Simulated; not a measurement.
# PbTiO3, a composed functional: a self-consistent calculation at fixed positions

Program: an electronic-structure code (development build), plane waves with its own PAW datasets. The cell matches entry 2107523 of the Crystallography Open Database, at 0.972 times its volume per atom.

## Input

Lengths are in Å, energies in eV and positions fractional. Keys for the starting density, mixing and convergence are left out.

```yaml
crystal:
  lattice:
    - [3.87416939, 0.0, 0.0]
    - [0.0, 3.87416939, 0.0]
    - [0.0, 0.0, 4.08472961]
  atoms:
    - { symbol: Pb, position: [0.0, 0.0, 0.0], spin: 0.0 }
    - { symbol: Ti, position: [0.5, 0.5, 0.5347], spin: 1.0 }
    - { symbol: O, position: [0.5, 0.5, 0.102], spin: 0.0 }
    - { symbol: O, position: [0.5, 0.0, 0.605], spin: 0.0 }
    - { symbol: O, position: [0.0, 0.5, 0.605], spin: 0.0 }
kpoints:
  mp_grid: { grid: [3, 3, 3], shift: [0, 0, 0] }
magnetization:
  spin_polarized: true
scf:
  occupations: { method: fermi_dirac, width: 0.0571 }
hamiltonian:
  pseudopotentials: { kind: paw }
  xc:
    exchange: pbe
    correlation: pbe
    exx: [{ coeff: 0.288, omega: 0.42 }, { coeff: 0.055 }]
basis:
  ecutwfc: 420
```

## Result

The hybrid ran on the mesh above. Its free energy and density were then corrected to a 5×5×5 mesh, by adding the change that a PBE run showed between the two meshes.

- Free energy: -16114.5719 eV per cell, -3222.9144 eV per atom (its zero depends on the PAW datasets)
- Valence electrons: 44
- k-points at the start of the run: 6
- Spin: collinear, with every site's spin moment under 0.01 μB

Electrons near each atom are the smooth valence density's integral over a sphere (radii in Å: Pb 1.40, Ti 1.40, O 0.95). The spheres may overlap, only waves up to 11 Å⁻¹ are summed, and the values aren't ionic charges.

| Atom | Electrons |
|---|---|
| Pb 1 | 11.82 |
| Ti 2 | 12.08 |
| O 3 | 5.76 |
| O 4 | 5.77 |
| O 5 | 5.77 |

Long-wave Fourier components of the smooth valence density, as its integral over the cell times exp(-iG·r), in electrons:

| h k l | d, Å | Re | Im |
|---|---|---|---|
| 0 0 1 | 4.085 | -2.99 | 5.08 |
| 0 1 0 | 3.874 | -4.30 | 0.00 |
| 1 0 0 | 3.874 | -4.30 | 0.00 |
| 0 1 1 | 2.811 | 10.1 | 1.13 |
| 0 1 -1 | 2.811 | 10.1 | -1.13 |
| 1 0 1 | 2.811 | 10.1 | 1.13 |
| 1 0 -1 | 2.811 | 10.1 | -1.13 |
| 1 1 0 | 2.740 | 9.08 | 0.00 |
| 1 -1 0 | 2.740 | 9.08 | 0.00 |
| 1 1 1 | 2.275 | 8.48 | -5.41 |
| 1 1 -1 | 2.275 | 8.48 | 5.41 |
| 1 -1 1 | 2.275 | 8.48 | -5.41 |
| 1 -1 -1 | 2.275 | 8.48 | 5.41 |
| 0 0 2 | 2.042 | 11.3 | -11.2 |

This state isn't known to be the ground state.
